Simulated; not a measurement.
# O6YBa2Mn, r2SCAN: a self-consistent calculation at fixed positions

Program: an electronic-structure code (development build), plane waves with its own PAW datasets. The cell is a known structure type with other elements put in, then strained and with its atoms displaced. It was generated, and needn't be a real material.

## Input

Lengths are in Å, energies in eV and positions fractional. Keys for the starting density, mixing and convergence are left out.

```yaml
crystal:
  lattice:
    - [0.001174, 4.14183, 4.141716]
    - [4.14409, -0.000319, 4.14321]
    - [4.143356, 4.142589, 0.000416]
  atoms:
    - { symbol: O, position: [0.734694, 0.250306, 0.256727] }
    - { symbol: O, position: [0.252258, 0.751552, 0.250883] }
    - { symbol: O, position: [0.251765, 0.747716, 0.741546] }
    - { symbol: O, position: [0.752919, 0.243513, 0.751383] }
    - { symbol: O, position: [0.252986, 0.248371, 0.742469] }
    - { symbol: O, position: [0.735857, 0.752507, 0.256002] }
    - { symbol: "Y", position: [0.49702, 0.501566, 0.510456] }
    - { symbol: Ba, position: [0.237705, 0.243032, 0.263141] }
    - { symbol: Ba, position: [0.745662, 0.748414, 0.744288] }
    - { symbol: Mn, position: [0.001954, 0.984351, 0.009428] }
kpoints:
  mp_grid: { grid: [4, 4, 4], shift: [0.0, 0.0, 0.0] }
magnetization:
  spin_polarized: false
scf:
  occupations: { method: gaussian, width: 0.1528 }
  lower_state_search: "off"
hamiltonian:
  pseudopotentials: { kind: paw }
  xc: r2scan
basis:
  ecutwfc: 500
```

## Result

- Free energy: -23111.9584 eV per cell, -2311.1958 eV per atom (its zero depends on the PAW datasets)
- Energy extrapolated to zero smearing: -23111.8984 eV per cell
- Valence electrons: 82
- k-points at the start of the run: 36
- Spin: not polarised

Electrons near each atom are the smooth valence density's integral over a sphere (radii in Å: O 0.95, Y 1.40, Ba 1.40, Mn 1.40). The spheres may overlap, only waves up to 11 Å⁻¹ are summed, and the values aren't ionic charges.

| Atom | Electrons |
|---|---|
| O 1 | 5.63 |
| O 2 | 5.65 |
| O 3 | 5.69 |
| O 4 | 5.66 |
| O 5 | 5.65 |
| O 6 | 5.67 |
| Y 7 | 9.93 |
| Ba 8 | 7.36 |
| Ba 9 | 7.36 |
| Mn 10 | 14.45 |

Long-wave Fourier components of the smooth valence density, as its integral over the cell times exp(-iG·r), in electrons:

| h k l | d, Å | Re | Im |
|---|---|---|---|
| 0 1 0 | 4.784 | 5.12 | 1.26 |
| 1 1 1 | 4.784 | 4.62 | 0.79 |
| 0 0 1 | 4.783 | 2.92 | -0.18 |
| 1 0 0 | 4.782 | 3.79 | -0.31 |
| 0 1 1 | 4.143 | 18.7 | -0.13 |
| 1 0 1 | 4.142 | 18.7 | -0.33 |
| 1 1 0 | 4.142 | 18.7 | 0.39 |
| 1 2 1 | 2.930 | 12.7 | 0.66 |
| 1 1 2 | 2.929 | 12.8 | -0.79 |
| 0 1 -1 | 2.929 | 12.7 | 2.07 |
| 1 -1 0 | 2.929 | 12.8 | -0.50 |
| 2 1 1 | 2.929 | 12.8 | 1.08 |
| 1 0 -1 | 2.929 | 12.8 | 0.72 |
| 1 2 2 | 2.499 | 5.04 | 1.18 |

This state isn't known to be the ground state.
